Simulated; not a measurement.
# O3C3NH9, r2SCAN: a self-consistent calculation at fixed positions

Program: an electronic-structure code (development build), plane waves with its own PAW datasets. The system is an isolated atom, molecule or cluster in a periodic box.

## Input

Lengths are in Å, energies in eV and positions fractional. Keys for the starting density, mixing and convergence are left out.

```yaml
crystal:
  lattice:
    - [14.690966, 0.0, 0.0]
    - [0.0, 12.504548, 0.0]
    - [0.0, 0.0, 11.947922]
  atoms:
    - { symbol: O, position: [0.386605619, 0.586098207, 0.622073994] }
    - { symbol: C, position: [0.379017657, 0.532906489, 0.524756043] }
    - { symbol: "N", position: [0.418763807, 0.438326671, 0.52053612] }
    - { symbol: C, position: [0.519438951, 0.433771146, 0.50159472] }
    - { symbol: O, position: [0.537314248, 0.462087279, 0.384078248] }
    - { symbol: O, position: [0.556839261, 0.504855742, 0.574141261] }
    - { symbol: C, position: [0.661848051, 0.490786607, 0.567661831] }
    - { symbol: H, position: [0.443035067, 0.639649311, 0.601442863] }
    - { symbol: H, position: [0.416495657, 0.585955296, 0.450318759] }
    - { symbol: H, position: [0.306720652, 0.531647546, 0.495379072] }
    - { symbol: H, position: [0.392662951, 0.393709748, 0.453123988] }
    - { symbol: H, position: [0.546660329, 0.360350689, 0.51505511] }
    - { symbol: H, position: [0.546044021, 0.544463984, 0.377138585] }
    - { symbol: H, position: [0.686025263, 0.507717742, 0.478720944] }
    - { symbol: H, position: [0.693279348, 0.540885104, 0.622861415] }
    - { symbol: H, position: [0.674300127, 0.406898724, 0.587343918] }
kpoints:
  mp_grid: { grid: [1, 1, 1], shift: [0.0, 0.0, 0.0] }
magnetization:
  spin_polarized: false
scf:
  occupations: { method: fixed }
  lower_state_search: "off"
hamiltonian:
  pseudopotentials: { kind: paw }
  xc: r2scan
basis:
  ecutwfc: 500
```

## Result

- Free energy: -2985.8400 eV per cell, -186.6150 eV per atom (its zero depends on the PAW datasets)
- Valence electrons: 44
- k-points at the start of the run: 1
- Spin: not polarised

Electrons near each atom are the smooth valence density's integral over a sphere (radii in Å: O 0.95, C 1.06, N 1.02, H 0.66). The spheres may overlap, only waves up to 11 Å⁻¹ are summed, and the values aren't ionic charges.

| Atom | Electrons |
|---|---|
| O 1 | 5.97 |
| C 2 | 5.26 |
| N 3 | 5.67 |
| C 4 | 5.11 |
| O 5 | 5.89 |
| O 6 | 5.94 |
| C 7 | 4.52 |
| H 8 | 0.79 |
| H 9 | 0.78 |
| H 10 | 0.87 |
| H 11 | 0.91 |
| H 12 | 1.01 |
| H 13 | 0.88 |
| H 14 | 0.83 |
| H 15 | 0.97 |
| H 16 | 0.89 |

Long-wave Fourier components of the smooth valence density, as its integral over the cell times exp(-iG·r), in electrons:

| h k l | d, Å | Re | Im |
|---|---|---|---|
| 1 0 0 | 14.691 | -34.8 | -1.04 |
| 0 1 0 | 12.505 | -39.9 | -0.94 |
| 0 0 1 | 11.948 | -37.4 | 6.21 |
| 1 1 0 | 9.522 | 34.4 | 1.73 |
| 1 -1 0 | 9.522 | 28.5 | -1.27 |
| 1 0 1 | 9.269 | 30.8 | -2.53 |
| 1 0 -1 | 9.269 | 28.3 | 4.54 |
| 0 1 1 | 8.639 | 31.0 | -3.78 |
| 0 1 -1 | 8.639 | 37.0 | 6.85 |
| 1 1 1 | 7.447 | -27.4 | 2.10 |
| 1 1 -1 | 7.447 | -30.5 | -6.59 |
| 1 -1 1 | 7.447 | -27.9 | 3.02 |
| 1 -1 -1 | 7.447 | -21.3 | 0.00 |
| 2 0 0 | 7.346 | 15.1 | 2.87 |

This state isn't known to be the ground state.
